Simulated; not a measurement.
# Pd2InDy, PBE: a self-consistent calculation at fixed positions

Program: an electronic-structure code (development build), plane waves with its own PAW datasets. The cell matches entry 1524285 of the Crystallography Open Database, at 0.989 times its volume per atom.

## Input

Lengths are in Å, energies in eV and positions fractional. Keys for the starting density, mixing and convergence are left out.

```yaml
crystal:
  lattice:
    - [0.0, 3.34721856, 3.34721856]
    - [3.34721856, 0.0, 3.34721856]
    - [3.34721856, 3.34721856, 0.0]
  atoms:
    - { symbol: Pd, position: [0.25, 0.25, 0.25] }
    - { symbol: Pd, position: [0.75, 0.75, 0.75] }
    - { symbol: In, position: [0.0, 0.0, 0.0] }
    - { symbol: Dy, position: [0.5, 0.5, 0.5] }
kpoints:
  mp_grid: { grid: [5, 5, 5], shift: [0.0, 0.0, 0.0] }
magnetization:
  spin_polarized: true
scf:
  occupations: { method: fermi_dirac }
hamiltonian:
  pseudopotentials: { kind: paw }
  xc: pbe
basis:
  ecutwfc: 420
```

## Result

- Free energy: -30151.9224 eV per cell, -7537.9806 eV per atom (its zero depends on the PAW datasets)
- Energy extrapolated to zero smearing: -30151.8138 eV per cell
- Valence electrons: 69
- k-points at the start of the run: 63 (the crystal's symmetry wasn't imposed)
- Spin: collinear
- Total spin moment of the cell: about 4.8 μB

Electrons near each atom are the smooth valence density's integral over a sphere (radii in Å: Pd 1.40, In 1.40, Dy 1.40). The spheres may overlap, only waves up to 11 Å⁻¹ are summed, and the values aren't ionic charges. The spin moments are the program's own, from other spheres that don't overlap.

| Atom | Electrons | Spin moment, μB |
|---|---|---|
| Pd 1 | 17.34 | 0.01 |
| Pd 2 | 17.34 | 0.01 |
| In 3 | 11.57 | 0.00 |
| Dy 4 | 17.93 | 4.72 |

Long-wave Fourier components of the smooth valence density, as the integral over the cell of the density times exp(-iG·r), in electrons:

| h k l | d, Å | Re | Im |
|---|---|---|---|
| 0 0 1 | 3.865 | -5.56 | 0.00 |
| 0 1 0 | 3.865 | -5.56 | 0.00 |
| 1 0 0 | 3.865 | -5.56 | 0.00 |
| 1 1 1 | 3.865 | -5.56 | 0.00 |
| 0 1 1 | 3.347 | -3.48 | 0.00 |
| 1 0 1 | 3.347 | -3.48 | 0.00 |
| 1 1 0 | 3.347 | -3.48 | 0.00 |
| 0 1 -1 | 2.367 | 34.7 | 0.00 |
| 1 0 -1 | 2.367 | 34.7 | 0.00 |
| 1 1 2 | 2.367 | 34.7 | 0.00 |
| 1 2 1 | 2.367 | 34.7 | 0.00 |
| 1 -1 0 | 2.367 | 34.7 | 0.00 |
| 2 1 1 | 2.367 | 34.7 | 0.00 |
| 0 1 2 | 2.018 | -3.89 | 0.00 |

This state isn't known to be the ground state. An open f shell has many self-consistent states, and a run often ends in a higher one.
